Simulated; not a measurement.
# ReO6YSr2, r2SCAN: a self-consistent calculation at fixed positions

Program: an electronic-structure code (development build), plane waves with its own PAW datasets. The cell matches entry 1534232 of the Crystallography Open Database, at 1.044 times its volume per atom.

## Input

Lengths are in Å, energies in eV and positions fractional. Keys for the starting density, mixing and convergence are left out.

```yaml
crystal:
  lattice:
    - [0.0, 4.157735, 4.157735]
    - [4.157735, 0.0, 4.157735]
    - [4.157735, 4.157735, 0.0]
  atoms:
    - { symbol: Re, position: [0.0, 0.0, 0.0] }
    - { symbol: O, position: [0.75, 0.25, 0.25] }
    - { symbol: O, position: [0.25, 0.75, 0.25] }
    - { symbol: O, position: [0.25, 0.75, 0.75] }
    - { symbol: O, position: [0.75, 0.25, 0.75] }
    - { symbol: O, position: [0.25, 0.25, 0.75] }
    - { symbol: O, position: [0.75, 0.75, 0.25] }
    - { symbol: "Y", position: [0.5, 0.5, 0.5] }
    - { symbol: Sr, position: [0.25, 0.25, 0.25] }
    - { symbol: Sr, position: [0.75, 0.75, 0.75] }
kpoints:
  mp_grid: { grid: [4, 4, 4], shift: [0.0, 0.0, 0.0] }
magnetization:
  spin_polarized: false
scf:
  occupations: { method: cold, width: 0.0335 }
  lower_state_search: "off"
hamiltonian:
  pseudopotentials: { kind: paw }
  xc: r2scan
basis:
  ecutwfc: 500
```

## Result

- Free energy: -25273.0356 eV per cell, -2527.3036 eV per atom (its zero depends on the PAW datasets)
- Energy extrapolated to zero smearing: -25273.0347 eV per cell
- Valence electrons: 82
- k-points at the start of the run: 8
- Spin: not polarised

Electrons near each atom are the smooth valence density's integral over a sphere (radii in Å: Re 1.40, O 0.95, Y 1.40, Sr 1.40). The spheres may overlap, only waves up to 11 Å⁻¹ are summed, and the values aren't ionic charges.

| Atom | Electrons |
|---|---|
| Re 1 | 13.63 |
| O 2 | 5.71 |
| O 3 | 5.71 |
| O 4 | 5.71 |
| O 5 | 5.71 |
| O 6 | 5.71 |
| O 7 | 5.71 |
| Y 8 | 9.76 |
| Sr 9 | 7.93 |
| Sr 10 | 7.93 |

Long-wave Fourier components of the smooth valence density, as its integral over the cell times exp(-iG·r), in electrons:

| h k l | d, Å | Re | Im |
|---|---|---|---|
| 0 0 1 | 4.801 | 3.44 | 0.00 |
| 0 1 0 | 4.801 | 3.44 | 0.00 |
| 1 0 0 | 4.801 | 3.44 | 0.00 |
| 1 1 1 | 4.801 | 3.44 | 0.00 |
| 0 1 1 | 4.158 | 15.7 | 0.00 |
| 1 0 1 | 4.158 | 15.7 | 0.00 |
| 1 1 0 | 4.158 | 15.7 | 0.00 |
| 0 1 -1 | 2.940 | 13.1 | 0.00 |
| 1 0 -1 | 2.940 | 13.1 | 0.00 |
| 1 1 2 | 2.940 | 13.1 | 0.00 |
| 1 2 1 | 2.940 | 13.1 | 0.00 |
| 1 -1 0 | 2.940 | 13.1 | 0.00 |
| 2 1 1 | 2.940 | 13.1 | 0.00 |
| 1 1 -1 | 2.507 | 2.25 | 0.00 |

This state isn't known to be the ground state.
